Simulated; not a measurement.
# Pr2Mo4Al6, PBE: a self-consistent calculation at fixed positions

Program: an electronic-structure code (development build), plane waves with its own PAW datasets. The cell is a known structure type with other elements put in, at an estimated volume. It was generated, and needn't be a real material.

## Input

Lengths are in Å, energies in eV and positions fractional. Keys for the starting density, mixing and convergence are left out.

```yaml
crystal:
  lattice:
    - [5.48592186, 0.0, 4.26683972]
    - [-2.74296093, 4.75095238, 0.0]
    - [5.48592186, 0.0, -4.26683972]
  atoms:
    - { symbol: Pr, position: [0.0, 0.0, 0.0] }
    - { symbol: Pr, position: [0.5, 0.0, 0.5] }
    - { symbol: Mo, position: [0.16665, 0.6667, 0.16665] }
    - { symbol: Mo, position: [0.66665, 0.6667, 0.66665] }
    - { symbol: Mo, position: [0.3333, 0.3333, 0.3333] }
    - { symbol: Mo, position: [0.8333, 0.3333, 0.8333] }
    - { symbol: Al, position: [0.0, 0.0, 0.5] }
    - { symbol: Al, position: [0.5, 0.0, 0.0] }
    - { symbol: Al, position: [0.0, 0.5, 0.5] }
    - { symbol: Al, position: [0.5, 0.5, 0.0] }
    - { symbol: Al, position: [0.25, 0.5, 0.75] }
    - { symbol: Al, position: [0.75, 0.5, 0.25] }
kpoints:
  mp_grid: { grid: [3, 4, 3], shift: [0.5, 0.5, 0.5] }
magnetization:
  spin_polarized: true
scf:
  occupations: { method: fermi_dirac }
hamiltonian:
  pseudopotentials: { kind: paw }
  xc: pbe
basis:
  ecutwfc: 420
```

## Result

- Free energy: -36920.0436 eV per cell, -3076.6703 eV per atom (its zero depends on the PAW datasets)
- Energy extrapolated to zero smearing: -36919.7007 eV per cell
- Valence electrons: 100
- k-points at the start of the run: 12
- Spin: collinear
- Total spin moment of the cell: about 5.3 μB

Electrons near each atom are the smooth valence density's integral over a sphere (radii in Å: Pr 1.40, Mo 1.40, Al 1.40). The spheres may overlap, only waves up to 11 Å⁻¹ are summed, and the values aren't ionic charges. The spin moments are the program's own, from other spheres that don't overlap.

| Atom | Electrons | Spin moment, μB |
|---|---|---|
| Pr 1 | 10.49 | 2.10 |
| Pr 2 | 10.49 | 2.10 |
| Mo 3 | 12.72 | 0.09 |
| Mo 4 | 12.72 | 0.09 |
| Mo 5 | 12.72 | 0.09 |
| Mo 6 | 12.72 | 0.09 |
| Al 7 | 2.44 | 0.00 |
| Al 8 | 2.44 | 0.00 |
| Al 9 | 2.44 | 0.00 |
| Al 10 | 2.44 | 0.00 |
| Al 11 | 2.43 | 0.00 |
| Al 12 | 2.43 | 0.00 |

Long-wave Fourier components of the smooth valence density, as its integral over the cell times exp(-iG·r), in electrons:

| h k l | d, Å | Re | Im |
|---|---|---|---|
| 0 1 0 | 4.751 | -7.22 | 0.00 |
| 1 -1 1 | 4.751 | -7.24 | -0.01 |
| 1 0 1 | 4.751 | -7.23 | -0.01 |
| 1 0 -1 | 4.267 | 49.7 | 0.00 |
| 1 1 -1 | 3.175 | -2.74 | 0.00 |
| 1 -1 -1 | 3.175 | -2.74 | 0.00 |
| 0 0 2 | 3.175 | -2.74 | -0.01 |
| 0 1 -2 | 3.175 | -2.75 | 0.01 |
| 2 0 0 | 3.175 | -2.74 | -0.01 |
| 2 -1 0 | 3.175 | -2.75 | -0.01 |
| 1 1 1 | 2.743 | 36.8 | 0.01 |
| 1 -2 1 | 2.743 | 36.8 | 0.01 |
| 2 -1 2 | 2.743 | 36.8 | 0.02 |
| 0 2 0 | 2.376 | -3.61 | 0.00 |

This state isn't known to be the ground state. An open f shell has many self-consistent states, and a run often ends in a higher one.
